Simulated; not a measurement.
# BBi, PBE: a self-consistent calculation at fixed positions

Program: an electronic-structure code (development build), plane waves with its own PAW datasets. The cell is a known structure type with other elements put in, at an estimated volume. It was generated, and needn't be a real material.

## Input

Lengths are in Å, energies in eV and positions fractional. Keys for the starting density, mixing and convergence are left out.

```yaml
crystal:
  lattice:
    - [0.0, 2.719878, 2.719878]
    - [2.719878, 0.0, 2.719878]
    - [2.719878, 2.719878, 0.0]
  atoms:
    - { symbol: B, position: [0.0, 0.0, 0.0] }
    - { symbol: Bi, position: [0.25, 0.25, 0.25] }
kpoints:
  mp_grid: { grid: [6, 6, 6], shift: [0.0, 0.0, 0.0] }
magnetization:
  spin_polarized: false
scf:
  occupations: { method: fermi_dirac, width: 0.0145 }
  lower_state_search: "off"
hamiltonian:
  pseudopotentials: { kind: paw }
  xc: pbe
basis:
  ecutwfc: 420
```

## Result

- Free energy: -12550.8256 eV per cell, -6275.4128 eV per atom (its zero depends on the PAW datasets)
- Energy extrapolated to zero smearing: -12550.8256 eV per cell
- Valence electrons: 18
- k-points at the start of the run: 16
- Spin: not polarised

Electrons near each atom are the smooth valence density's integral over a sphere (radii in Å: B 1.15, Bi 1.40). The spheres may overlap, only waves up to 11 Å⁻¹ are summed, and the values aren't ionic charges.

| Atom | Electrons |
|---|---|
| B 1 | 2.72 |
| Bi 2 | 13.07 |

Long-wave Fourier components of the smooth valence density, as its integral over the cell times exp(-iG·r), in electrons:

| h k l | d, Å | Re | Im |
|---|---|---|---|
| 0 0 1 | 3.141 | 1.54 | -8.29 |
| 0 1 0 | 3.141 | 1.54 | -8.29 |
| 1 0 0 | 3.141 | 1.54 | -8.29 |
| 1 1 1 | 3.141 | 1.54 | 8.29 |
| 0 1 1 | 2.720 | -5.90 | 0.00 |
| 1 0 1 | 2.720 | -5.90 | 0.00 |
| 1 1 0 | 2.720 | -5.90 | 0.00 |
| 0 1 -1 | 1.923 | 4.39 | 0.00 |
| 1 0 -1 | 1.923 | 4.39 | 0.00 |
| 1 1 2 | 1.923 | 4.39 | 0.00 |
| 1 -1 0 | 1.923 | 4.39 | 0.00 |
| 1 2 1 | 1.923 | 4.39 | 0.00 |
| 2 1 1 | 1.923 | 4.39 | 0.00 |
| 0 1 2 | 1.640 | 0.08 | 2.77 |

This state isn't known to be the ground state.
